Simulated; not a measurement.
# Al2LuGe2, PBE: a self-consistent calculation at fixed positions

Program: an electronic-structure code (development build), plane waves with its own PAW datasets. The cell matches entry 1537026 of the Crystallography Open Database, at 1.006 times its volume per atom.

## Input

Lengths are in Å, energies in eV and positions fractional. Keys for the starting density, mixing and convergence are left out.

```yaml
crystal:
  lattice:
    - [4.169008, 0.0, 0.0]
    - [-2.084504, 3.610471, 0.0]
    - [0.0, 0.0, 6.629324]
  atoms:
    - { symbol: Al, position: [0.3333, 0.6667, 0.6415] }
    - { symbol: Al, position: [0.6667, 0.3333, 0.3585] }
    - { symbol: Lu, position: [0.0, 0.0, 0.0] }
    - { symbol: Ge, position: [0.3333, 0.6667, 0.25137] }
    - { symbol: Ge, position: [0.6667, 0.3333, 0.74863] }
kpoints:
  mp_grid: { grid: [5, 5, 3], shift: [0.0, 0.0, 0.5] }
magnetization:
  spin_polarized: false
scf:
  occupations: { method: cold, width: 0.2918 }
  lower_state_search: "off"
hamiltonian:
  pseudopotentials: { kind: paw }
  xc: pbe
basis:
  ecutwfc: 420
```

## Result

- Free energy: -24399.1334 eV per cell, -4879.8267 eV per atom (its zero depends on the PAW datasets)
- Energy extrapolated to zero smearing: -24399.1279 eV per cell
- Valence electrons: 59
- k-points at the start of the run: 24
- Spin: not polarised

Electrons near each atom are the smooth valence density's integral over a sphere (radii in Å: Al 1.40, Lu 1.40, Ge 1.40). The spheres may overlap, only waves up to 11 Å⁻¹ are summed, and the values aren't ionic charges.

| Atom | Electrons |
|---|---|
| Al 1 | 2.22 |
| Al 2 | 2.22 |
| Lu 3 | 22.84 |
| Ge 4 | 13.27 |
| Ge 5 | 13.27 |

Long-wave Fourier components of the smooth valence density, as its integral over the cell times exp(-iG·r), in electrons:

| h k l | d, Å | Re | Im |
|---|---|---|---|
| 0 0 1 | 6.629 | 19.8 | 0.00 |
| 0 1 0 | 3.611 | 7.26 | 0.00 |
| 1 0 0 | 3.611 | 7.26 | 0.00 |
| 1 -1 0 | 3.611 | 7.25 | 0.00 |
| 0 0 2 | 3.315 | -2.79 | 0.00 |
| 0 1 1 | 3.171 | 34.7 | 0.00 |
| 0 1 -1 | 3.171 | 1.58 | 0.00 |
| 1 0 1 | 3.171 | 1.58 | 0.00 |
| 1 0 -1 | 3.171 | 34.7 | 0.00 |
| 1 -1 1 | 3.171 | 34.7 | 0.00 |
| 1 -1 -1 | 3.171 | 1.59 | 0.00 |
| 0 1 2 | 2.442 | 23.3 | 0.00 |
| 0 1 -2 | 2.442 | 23.6 | 0.00 |
| 1 0 2 | 2.442 | 23.6 | 0.00 |

This state isn't known to be the ground state.
